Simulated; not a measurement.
# Gd3S6Rb3, PBE: a self-consistent calculation at fixed positions

Program: an electronic-structure code (development build), plane waves with its own PAW datasets. The cell is a slab in vacuum. It was generated, and needn't be a real material.

## Input

Lengths are in Å, energies in eV and positions fractional. Keys for the starting density, mixing and convergence are left out.

```yaml
crystal:
  lattice:
    - [4.067128, 0.0, 0.0]
    - [-0.166304, -7.808945, 0.0]
    - [0.0, 0.0, 17.807156]
  atoms:
    - { symbol: Gd, position: [0.886366, 0.621345, 0.145156] }
    - { symbol: Gd, position: [0.379105, 0.75782, 0.331084] }
    - { symbol: Gd, position: [0.908583, 0.897849, 0.525813] }
    - { symbol: S, position: [0.394067, 0.707615, 0.055193] }
    - { symbol: S, position: [0.88156, 0.876103, 0.243894] }
    - { symbol: S, position: [0.397617, 0.027499, 0.451518] }
    - { symbol: S, position: [0.848535, 0.336008, 0.047291] }
    - { symbol: S, position: [0.389365, 0.483517, 0.23976] }
    - { symbol: S, position: [0.881576, 0.615805, 0.431543] }
    - { symbol: Rb, position: [0.400574, 0.120586, 0.148979] }
    - { symbol: Rb, position: [0.882932, 0.253979, 0.348698] }
    - { symbol: Rb, position: [0.433569, 0.395142, 0.532539] }
kpoints:
  mp_grid: { grid: [5, 3, 1], shift: [0.5, 0.0, 0.0] }
magnetization:
  spin_polarized: false
scf:
  occupations: { method: fermi_dirac }
  lower_state_search: "off"
hamiltonian:
  pseudopotentials: { kind: paw }
  xc: pbe
basis:
  ecutwfc: 420
```

## Result

- Free energy: -43204.8742 eV per cell, -3600.4062 eV per atom (its zero depends on the PAW datasets)
- Energy extrapolated to zero smearing: -43203.5811 eV per cell
- Valence electrons: 117
- k-points at the start of the run: 8
- Spin: not polarised

Electrons near each atom are the smooth valence density's integral over a sphere (radii in Å: Gd 1.40, S 1.32, Rb 1.40). The spheres may overlap, only waves up to 11 Å⁻¹ are summed, and the values aren't ionic charges.

| Atom | Electrons |
|---|---|
| Gd 1 | 15.84 |
| Gd 2 | 15.83 |
| Gd 3 | 15.93 |
| S 4 | 5.15 |
| S 5 | 5.42 |
| S 6 | 5.42 |
| S 7 | 5.02 |
| S 8 | 5.34 |
| S 9 | 5.34 |
| Rb 10 | 7.49 |
| Rb 11 | 7.49 |
| Rb 12 | 7.48 |

Long-wave Fourier components of the smooth valence density, as the integral over the cell of the density times exp(-iG·r), in electrons:

| h k l | d, Å | Re | Im |
|---|---|---|---|
| 0 0 1 | 17.807 | -22.6 | -58.6 |
| 0 0 2 | 8.904 | 11.4 | -10.5 |
| 0 1 0 | 7.809 | -3.15 | 25.9 |
| 0 1 1 | 7.152 | 0.11 | 1.44 |
| 0 1 -1 | 7.152 | -32.8 | -14.4 |
| 0 0 3 | 5.936 | -18.4 | -5.59 |
| 0 1 2 | 5.871 | 6.42 | 3.55 |
| 0 1 -2 | 5.871 | 7.91 | -10.6 |
| 0 1 3 | 4.726 | -5.08 | 4.25 |
| 0 1 -3 | 4.726 | -2.31 | -8.22 |
| 0 0 4 | 4.452 | -0.92 | -16.3 |
| 1 0 0 | 4.066 | 4.45 | 5.98 |
| 1 0 1 | 3.964 | -1.35 | 2.81 |
| 1 0 -1 | 3.964 | -0.08 | -0.47 |

This state isn't known to be the ground state. Spin polarisation was switched off, and a magnetic state may lie much lower.
